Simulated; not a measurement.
# Cu4Au4Ge8, r2SCAN: a self-consistent calculation at fixed positions

Program: an electronic-structure code (development build), plane waves with its own PAW datasets. The cell is a known structure type with other elements put in, at an estimated volume. It was generated, and needn't be a real material.

## Input

Lengths are in Å, energies in eV and positions fractional. Keys for the starting density, mixing and convergence are left out.

```yaml
crystal:
  lattice:
    - [5.642431, 0.0, 0.0]
    - [0.0, 3.561034, 0.0]
    - [0.0, 0.0, 13.598672]
  atoms:
    - { symbol: Cu, position: [0.7463, 0.75, 0.1721] }
    - { symbol: Cu, position: [0.7537, 0.25, 0.6721] }
    - { symbol: Cu, position: [0.2463, 0.75, 0.3279] }
    - { symbol: Cu, position: [0.2537, 0.25, 0.8279] }
    - { symbol: Au, position: [0.2245, 0.25, 0.0636] }
    - { symbol: Au, position: [0.2755, 0.75, 0.5636] }
    - { symbol: Au, position: [0.7245, 0.25, 0.4364] }
    - { symbol: Au, position: [0.7755, 0.75, 0.9364] }
    - { symbol: Ge, position: [0.624, 0.25, 0.096] }
    - { symbol: Ge, position: [0.876, 0.75, 0.596] }
    - { symbol: Ge, position: [0.124, 0.25, 0.404] }
    - { symbol: Ge, position: [0.376, 0.75, 0.904] }
    - { symbol: Ge, position: [0.131, 0.75, 0.1787] }
    - { symbol: Ge, position: [0.369, 0.25, 0.6787] }
    - { symbol: Ge, position: [0.631, 0.75, 0.3213] }
    - { symbol: Ge, position: [0.869, 0.25, 0.8213] }
kpoints:
  mp_grid: { grid: [3, 5, 2], shift: [0.0, 0.0, 0.5] }
magnetization:
  spin_polarized: false
scf:
  occupations: { method: fermi_dirac }
  lower_state_search: "off"
hamiltonian:
  pseudopotentials: { kind: paw }
  xc: r2scan
basis:
  ecutwfc: 500
```

## Result

- Free energy: -113591.8228 eV per cell, -7099.4889 eV per atom (its zero depends on the PAW datasets)
- Energy extrapolated to zero smearing: -113591.7026 eV per cell
- Valence electrons: 264
- k-points at the start of the run: 6
- Spin: not polarised

Electrons near each atom are the smooth valence density's integral over a sphere (radii in Å: Cu 1.40, Au 1.40, Ge 1.40). The spheres may overlap, only waves up to 11 Å⁻¹ are summed, and the values aren't ionic charges.

| Atom | Electrons |
|---|---|
| Cu 1 | 19.42 |
| Cu 2 | 19.42 |
| Cu 3 | 19.42 |
| Cu 4 | 19.42 |
| Au 5 | 18.08 |
| Au 6 | 18.08 |
| Au 7 | 18.08 |
| Au 8 | 18.08 |
| Ge 9 | 13.38 |
| Ge 10 | 13.38 |
| Ge 11 | 13.38 |
| Ge 12 | 13.38 |
| Ge 13 | 13.44 |
| Ge 14 | 13.44 |
| Ge 15 | 13.44 |
| Ge 16 | 13.44 |

Long-wave Fourier components of the smooth valence density, as its integral over the cell times exp(-iG·r), in electrons:

| h k l | d, Å | Re | Im |
|---|---|---|---|
| 0 0 2 | 6.799 | -6.05 | 0.00 |
| 1 0 1 | 5.212 | -5.52 | 0.00 |
| 1 0 -1 | 5.212 | -5.52 | 0.00 |
| 1 0 2 | 4.342 | 16.7 | 0.00 |
| 1 0 -2 | 4.342 | -16.7 | 0.00 |
| 1 0 3 | 3.534 | -16.4 | 0.00 |
| 1 0 -3 | 3.534 | -16.4 | 0.00 |
| 0 1 1 | 3.445 | 48.0 | 0.00 |
| 0 1 -1 | 3.445 | -48.0 | 0.00 |
| 0 0 4 | 3.400 | -64.6 | 0.00 |
| 1 1 1 | 2.940 | -34.8 | 0.00 |
| 1 1 -1 | 2.940 | -34.8 | 0.00 |
| 1 -1 1 | 2.940 | 34.8 | 0.00 |
| 1 -1 -1 | 2.940 | 34.8 | 0.00 |

This state isn't known to be the ground state.
